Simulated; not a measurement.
# O8Hf4, PBE: a self-consistent calculation at fixed positions

Program: an electronic-structure code (development build), plane waves with its own PAW datasets. The cell is disordered. It was generated, and needn't be a real material.

## Input

Lengths are in Å, energies in eV and positions fractional. Keys for the starting density, mixing and convergence are left out.

```yaml
crystal:
  lattice:
    - [5.48558, 0.980315, -0.447989]
    - [0.042839, 5.449084, 0.994839]
    - [0.091283, 0.566326, 4.772799]
  atoms:
    - { symbol: O, position: [0.362842, 0.004396, 0.377179] }
    - { symbol: O, position: [0.234163, 0.480919, 0.100648] }
    - { symbol: O, position: [0.505805, 0.903701, 0.910863] }
    - { symbol: O, position: [0.105989, 0.774093, 0.725887] }
    - { symbol: Hf, position: [0.904006, 0.764178, 0.143755] }
    - { symbol: Hf, position: [0.599731, 0.396742, 0.919451] }
    - { symbol: Hf, position: [0.096368, 0.358415, 0.709608] }
    - { symbol: Hf, position: [0.739692, 0.069015, 0.53427] }
    - { symbol: O, position: [0.636764, 0.549737, 0.425539] }
    - { symbol: O, position: [0.016788, 0.148171, 0.183069] }
    - { symbol: O, position: [0.255299, 0.971475, 0.067409] }
    - { symbol: O, position: [0.407716, 0.40285, 0.409484] }
kpoints:
  mp_grid: { grid: [4, 4, 4], shift: [0.0, 0.5, 0.5] }
magnetization:
  spin_polarized: false
scf:
  occupations: { method: fermi_dirac }
  lower_state_search: "off"
hamiltonian:
  pseudopotentials: { kind: paw }
  xc: pbe
basis:
  ecutwfc: 420
```

## Result

- Free energy: -67411.1902 eV per cell, -5617.5992 eV per atom (its zero depends on the PAW datasets)
- Energy extrapolated to zero smearing: -67411.0984 eV per cell
- Valence electrons: 152
- k-points at the start of the run: 32
- Spin: not polarised

Electrons near each atom are the smooth valence density's integral over a sphere (radii in Å: O 0.95, Hf 1.40). The spheres may overlap, only waves up to 11 Å⁻¹ are summed, and the values aren't ionic charges.

| Atom | Electrons |
|---|---|
| O 1 | 5.46 |
| O 2 | 5.63 |
| O 3 | 5.54 |
| O 4 | 5.54 |
| Hf 5 | 24.00 |
| Hf 6 | 23.91 |
| Hf 7 | 23.98 |
| Hf 8 | 24.14 |
| O 9 | 5.58 |
| O 10 | 5.59 |
| O 11 | 5.53 |
| O 12 | 5.63 |

Long-wave Fourier components of the smooth valence density, as its integral over the cell times exp(-iG·r), in electrons:

| h k l | d, Å | Re | Im |
|---|---|---|---|
| 1 0 0 | 5.489 | 10.4 | 18.1 |
| 0 1 0 | 5.202 | -5.18 | -14.9 |
| 0 0 1 | 4.574 | 7.53 | 8.09 |
| 1 1 0 | 4.184 | 0.26 | 24.4 |
| 0 1 1 | 4.114 | 9.10 | -0.18 |
| 1 0 -1 | 3.689 | -5.41 | -3.08 |
| 1 -1 0 | 3.467 | 8.73 | -0.97 |
| 1 1 1 | 3.395 | 11.7 | -6.86 |
| 1 0 1 | 3.361 | 4.24 | -7.77 |
| 1 -1 -1 | 3.198 | 33.5 | -16.2 |
| 0 1 -1 | 3.009 | -39.7 | 26.6 |
| 1 1 -1 | 2.850 | -2.24 | -6.83 |
| 2 0 0 | 2.744 | 1.73 | -19.4 |
| 2 1 0 | 2.638 | -46.1 | 28.9 |

This state isn't known to be the ground state.
